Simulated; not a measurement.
# La2Pd6, HSE06: a self-consistent calculation at fixed positions

Program: an electronic-structure code (development build), plane waves with its own PAW datasets. The cell is a known structure type with other elements put in, at an estimated volume. It was generated, and needn't be a real material.

## Input

Lengths are in Å, energies in eV and positions fractional. Keys for the starting density, mixing and convergence are left out.

```yaml
crystal:
  lattice:
    - [3.058127, 5.296826, 0.0]
    - [-3.058127, 5.296826, 0.0]
    - [0.0, 0.0, 4.876412]
  atoms:
    - { symbol: La, position: [0.3333, 0.3334, 0.25] }
    - { symbol: La, position: [0.6666, 0.6667, 0.75] }
    - { symbol: Pd, position: [0.833, 0.833, 0.25] }
    - { symbol: Pd, position: [0.167, 0.666, 0.75] }
    - { symbol: Pd, position: [0.334, 0.833, 0.25] }
    - { symbol: Pd, position: [0.167, 0.167, 0.75] }
    - { symbol: Pd, position: [0.833, 0.334, 0.25] }
    - { symbol: Pd, position: [0.666, 0.167, 0.75] }
kpoints:
  mp_grid: { grid: [2, 2, 3], shift: [0, 0, 0] }
magnetization:
  spin_polarized: false
scf:
  occupations: { method: fermi_dirac, width: 0.031 }
hamiltonian:
  pseudopotentials: { kind: paw }
  xc: hse06
basis:
  ecutwfc: 420
```

## Result

The hybrid ran on the mesh above. Its free energy and density were then corrected to a 4×4×4 mesh, by adding the change that a PBE run showed between the two meshes.

- Free energy: -54367.7007 eV per cell, -6795.9626 eV per atom (its zero depends on the PAW datasets)
- Valence electrons: 130
- k-points at the start of the run: 6
- Spin: not polarised

Electrons near each atom are the smooth valence density's integral over a sphere (radii in Å: La 1.40, Pd 1.40). The spheres may overlap, only waves up to 11 Å⁻¹ are summed, and the values aren't ionic charges.

| Atom | Electrons |
|---|---|
| La 1 | 8.25 |
| La 2 | 8.25 |
| Pd 3 | 17.27 |
| Pd 4 | 17.27 |
| Pd 5 | 17.27 |
| Pd 6 | 17.27 |
| Pd 7 | 17.27 |
| Pd 8 | 17.27 |

Long-wave Fourier components of the smooth valence density, as the integral over the cell of the density times exp(-iG·r), in electrons:

| h k l | d, Å | Re | Im |
|---|---|---|---|
| 0 1 0 | 5.297 | 7.73 | 0.00 |
| 1 0 0 | 5.297 | 7.73 | 0.00 |
| 1 1 0 | 5.297 | 7.74 | 0.00 |
| 0 1 1 | 3.588 | 14.1 | 0.00 |
| 0 1 -1 | 3.588 | -14.1 | 0.00 |
| 1 0 1 | 3.588 | 14.1 | 0.00 |
| 1 0 -1 | 3.588 | -14.1 | 0.00 |
| 1 1 1 | 3.588 | -14.1 | 0.00 |
| 1 1 -1 | 3.588 | 14.1 | 0.00 |
| 1 -1 0 | 3.058 | -15.5 | 0.01 |
| 1 2 0 | 3.058 | -15.5 | 0.00 |
| 2 1 0 | 3.058 | -15.5 | 0.00 |
| 0 2 0 | 2.648 | -34.5 | 0.00 |
| 2 0 0 | 2.648 | -34.5 | 0.00 |

This state isn't known to be the ground state.
